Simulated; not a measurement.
# Fe4O4Cl4, r2SCAN: a self-consistent calculation at fixed positions

Program: an electronic-structure code (development build), plane waves with its own PAW datasets. The cell matches entry 1010309 of the Crystallography Open Database, at 1.015 times its volume per atom.

## Input

Lengths are in Å, energies in eV and positions fractional. Keys for the starting density, mixing and convergence are left out.

```yaml
crystal:
  lattice:
    - [3.76848543, 7.98918911, 0.0]
    - [3.76848543, -7.98918911, 0.0]
    - [0.0, 0.0, 3.31626718]
  atoms:
    - { symbol: Fe, position: [0.0485, 0.9515, 0.5], spin: 4.0 }
    - { symbol: Fe, position: [0.5485, 0.4515, 0.5], spin: 4.0 }
    - { symbol: Fe, position: [0.2015, 0.2985, 0.0], spin: 4.0 }
    - { symbol: Fe, position: [0.7015, 0.7985, 0.0], spin: 4.0 }
    - { symbol: O, position: [0.4585, 0.5415, 0.0] }
    - { symbol: O, position: [0.9585, 0.0415, 0.0] }
    - { symbol: O, position: [0.2915, 0.2085, 0.5] }
    - { symbol: O, position: [0.7915, 0.7085, 0.5] }
    - { symbol: Cl, position: [0.1525, 0.8475, 0.0] }
    - { symbol: Cl, position: [0.6525, 0.3475, 0.0] }
    - { symbol: Cl, position: [0.0975, 0.4025, 0.5] }
    - { symbol: Cl, position: [0.5975, 0.9025, 0.5] }
kpoints:
  mp_grid: { grid: [3, 3, 5], shift: [0.0, 0.0, 0.0] }
magnetization:
  spin_polarized: true
scf:
  occupations: { method: gaussian, width: 0.1977 }
hamiltonian:
  pseudopotentials: { kind: paw }
  xc: r2scan
basis:
  ecutwfc: 500
```

## Result

- Free energy: -24557.1283 eV per cell, -2046.4274 eV per atom (its zero depends on the PAW datasets)
- Energy extrapolated to zero smearing: -24557.1282 eV per cell
- Valence electrons: 116
- k-points at the start of the run: 23 (the crystal's symmetry wasn't imposed)
- Spin: collinear
- Total spin moment of the cell: about 0.0 μB

Electrons near each atom are the smooth valence density's integral over a sphere (radii in Å: Fe 1.40, O 0.95, Cl 1.28). The spheres may overlap, only waves up to 11 Å⁻¹ are summed, and the values aren't ionic charges. The spin moments are the program's own, from other spheres that don't overlap.

| Atom | Electrons | Spin moment, μB |
|---|---|---|
| Fe 1 | 15.81 | 3.69 |
| Fe 2 | 15.81 | -3.69 |
| Fe 3 | 15.81 | -3.69 |
| Fe 4 | 15.81 | 3.69 |
| O 5 | 5.76 | -0.17 |
| O 6 | 5.76 | 0.17 |
| O 7 | 5.76 | -0.17 |
| O 8 | 5.76 | 0.17 |
| Cl 9 | 6.26 | 0.22 |
| Cl 10 | 6.26 | -0.22 |
| Cl 11 | 6.26 | -0.22 |
| Cl 12 | 6.26 | 0.22 |

Long-wave Fourier components of the smooth valence density, as its integral over the cell times exp(-iG·r), in electrons:

| h k l | d, Å | Re | Im |
|---|---|---|---|
| 1 -1 0 | 7.989 | 60.3 | 0.00 |
| 2 -2 0 | 3.995 | 13.0 | 0.00 |
| 0 2 0 | 3.408 | 0.00 | 32.9 |
| 2 0 0 | 3.408 | 0.00 | -32.9 |
| 1 -1 1 | 3.063 | 0.00 | 21.2 |
| 1 -1 -1 | 3.063 | 0.00 | 21.2 |
| 1 -3 0 | 2.741 | 0.00 | -17.9 |
| 3 -1 0 | 2.741 | 0.00 | -17.8 |
| 3 -3 0 | 2.663 | -0.72 | 0.00 |
| 2 -2 1 | 2.552 | 0.00 | 58.5 |
| 2 -2 -1 | 2.552 | 0.00 | 58.5 |
| 1 1 1 | 2.490 | -14.1 | 0.00 |
| 1 1 -1 | 2.490 | -14.1 | 0.00 |
| 0 2 1 | 2.377 | -21.7 | 0.00 |

This state isn't known to be the ground state.
